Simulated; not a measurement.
# Nb4B8Co4, a composed functional: a self-consistent calculation at fixed positions

Program: an electronic-structure code (development build), plane waves with its own PAW datasets. The cell is strained, with displaced atoms. It was generated, and needn't be a real material.

## Input

Lengths are in Å, energies in eV and positions fractional. Keys for the starting density, mixing and convergence are left out.

```yaml
crystal:
  lattice:
    - [6.256286, -0.004744, -0.081966]
    - [-0.002449, 3.212998, -0.094694]
    - [-0.111169, -0.248772, 8.140156]
  atoms:
    - { symbol: Nb, position: [0.135689, 0.259536, 0.128708] }
    - { symbol: Nb, position: [0.372061, 0.746872, 0.622956] }
    - { symbol: Nb, position: [0.629308, 0.255321, 0.371785] }
    - { symbol: Nb, position: [0.870212, 0.737907, 0.872514] }
    - { symbol: B, position: [0.16889, 0.241858, 0.807324] }
    - { symbol: B, position: [0.331276, 0.738201, 0.311939] }
    - { symbol: B, position: [0.671976, 0.249482, 0.688204] }
    - { symbol: B, position: [0.828948, 0.743861, 0.186668] }
    - { symbol: B, position: [0.246664, 0.258951, 0.406155] }
    - { symbol: B, position: [0.255174, 0.767206, 0.900379] }
    - { symbol: B, position: [0.743357, 0.269088, 0.097336] }
    - { symbol: B, position: [0.754186, 0.732593, 0.587435] }
    - { symbol: Co, position: [0.0004, 0.238615, 0.6191] }
    - { symbol: Co, position: [0.500335, 0.758043, 0.117296] }
    - { symbol: Co, position: [0.498554, 0.255296, 0.876657] }
    - { symbol: Co, position: [0.005366, 0.754409, 0.380725] }
kpoints:
  mp_grid: { grid: [3, 6, 3], shift: [0.5, 0.0, 0.0] }
magnetization:
  spin_polarized: false
scf:
  occupations: { method: methfessel_paxton, width: 0.074 }
  lower_state_search: "off"
hamiltonian:
  pseudopotentials: { kind: paw }
  xc: { exchange: slater, correlation: pbe }
basis:
  ecutwfc: 420
```

## Result

- Free energy: -38901.2658 eV per cell, -2431.3291 eV per atom (its zero depends on the PAW datasets)
- Energy extrapolated to zero smearing: -38901.2664 eV per cell
- Valence electrons: 144
- k-points at the start of the run: 28
- Spin: not polarised

Electrons near each atom are the smooth valence density's integral over a sphere (radii in Å: Nb 1.40, B 1.15, Co 1.39). The spheres may overlap, only waves up to 11 Å⁻¹ are summed, and the values aren't ionic charges.

| Atom | Electrons |
|---|---|
| Nb 1 | 11.46 |
| Nb 2 | 11.49 |
| Nb 3 | 11.49 |
| Nb 4 | 11.45 |
| B 5 | 3.30 |
| B 6 | 3.22 |
| B 7 | 3.20 |
| B 8 | 3.25 |
| B 9 | 3.10 |
| B 10 | 3.05 |
| B 11 | 3.09 |
| B 12 | 3.05 |
| Co 13 | 17.43 |
| Co 14 | 17.38 |
| Co 15 | 17.39 |
| Co 16 | 17.39 |

Long-wave Fourier components of the smooth valence density, as its integral over the cell times exp(-iG·r), in electrons:

| h k l | d, Å | Re | Im |
|---|---|---|---|
| 0 0 1 | 8.127 | -0.62 | 0.08 |
| 1 0 0 | 6.255 | -0.48 | -0.85 |
| 1 0 -1 | 5.022 | -23.2 | 0.41 |
| 1 0 1 | 4.894 | -24.0 | 0.31 |
| 0 0 2 | 4.064 | 0.11 | 0.05 |
| 1 0 -2 | 3.450 | 12.1 | -0.25 |
| 1 0 2 | 3.366 | -11.9 | 0.07 |
| 0 1 0 | 3.209 | -0.25 | 0.00 |
| 2 0 0 | 3.127 | 40.7 | -0.71 |
| 0 1 -1 | 3.048 | -18.1 | 0.16 |
| 2 0 -1 | 2.945 | 15.0 | -0.13 |
| 0 1 1 | 2.925 | 16.4 | 0.23 |
| 2 0 1 | 2.893 | -15.7 | 1.49 |
| 1 -1 0 | 2.858 | 0.67 | -0.68 |

This state isn't known to be the ground state.
